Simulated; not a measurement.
# SrO2, PBE0: a self-consistent calculation at fixed positions

Program: an electronic-structure code (development build), plane waves with its own PAW datasets. The cell is a known structure type with other elements put in, then strained and with its atoms displaced. It was generated, and needn't be a real material.

## Input

Lengths are in Å, energies in eV and positions fractional. Keys for the starting density, mixing and convergence are left out.

```yaml
crystal:
  lattice:
    - [0.033189, 3.615113, 0.029818]
    - [3.58876, 0.033189, -0.009658]
    - [1.819585, 1.797567, -3.224502]
  atoms:
    - { symbol: Sr, position: [0.074242, 0.006979, 0.9708] }
    - { symbol: O, position: [0.42793, 0.336595, 0.195501] }
    - { symbol: O, position: [0.63717, 0.574644, 0.781792] }
kpoints:
  mp_grid: { grid: [4, 4, 3], shift: [0, 0, 0] }
magnetization:
  spin_polarized: false
scf:
  occupations: { method: fermi_dirac }
hamiltonian:
  pseudopotentials: { kind: paw }
  xc: pbe0
basis:
  ecutwfc: 420
```

## Result

The hybrid ran on the mesh above. Its free energy and density were then corrected to a 6×6×6 mesh, by adding the change that a PBE run showed between the two meshes.

- Free energy: -4681.5208 eV per cell, -1560.5069 eV per atom (its zero depends on the PAW datasets)
- Valence electrons: 22
- k-points at the start of the run: 26
- Spin: not polarised

Electrons near each atom are the smooth valence density's integral over a sphere (radii in Å: Sr 1.40, O 0.95). The spheres may overlap, only waves up to 11 Å⁻¹ are summed, and the values aren't ionic charges.

| Atom | Electrons |
|---|---|
| Sr 1 | 8.09 |
| O 2 | 5.95 |
| O 3 | 5.94 |

Long-wave Fourier components of the smooth valence density, as its integral over the cell times exp(-iG·r), in electrons:

| h k l | d, Å | Re | Im |
|---|---|---|---|
| 0 0 1 | 3.234 | 7.17 | 1.08 |
| 1 0 0 | 3.178 | -2.66 | -0.78 |
| 0 1 1 | 3.145 | -2.41 | -1.99 |
| 1 0 1 | 3.133 | -2.50 | -0.41 |
| 0 1 0 | 3.130 | -1.48 | -2.06 |
| 1 1 1 | 2.570 | 11.3 | -0.08 |
| 1 -1 0 | 2.523 | 10.1 | -5.07 |
| 1 1 0 | 2.020 | 2.93 | -1.09 |
| 1 1 2 | 2.005 | 4.38 | 0.13 |
| 1 -1 -1 | 2.005 | 3.65 | -2.40 |
| 1 -1 1 | 1.975 | 3.03 | -0.90 |
| 1 0 -1 | 1.865 | 3.87 | -1.81 |
| 0 1 2 | 1.853 | 3.41 | 1.32 |
| 0 1 -1 | 1.844 | 4.64 | 0.19 |

This state isn't known to be the ground state.
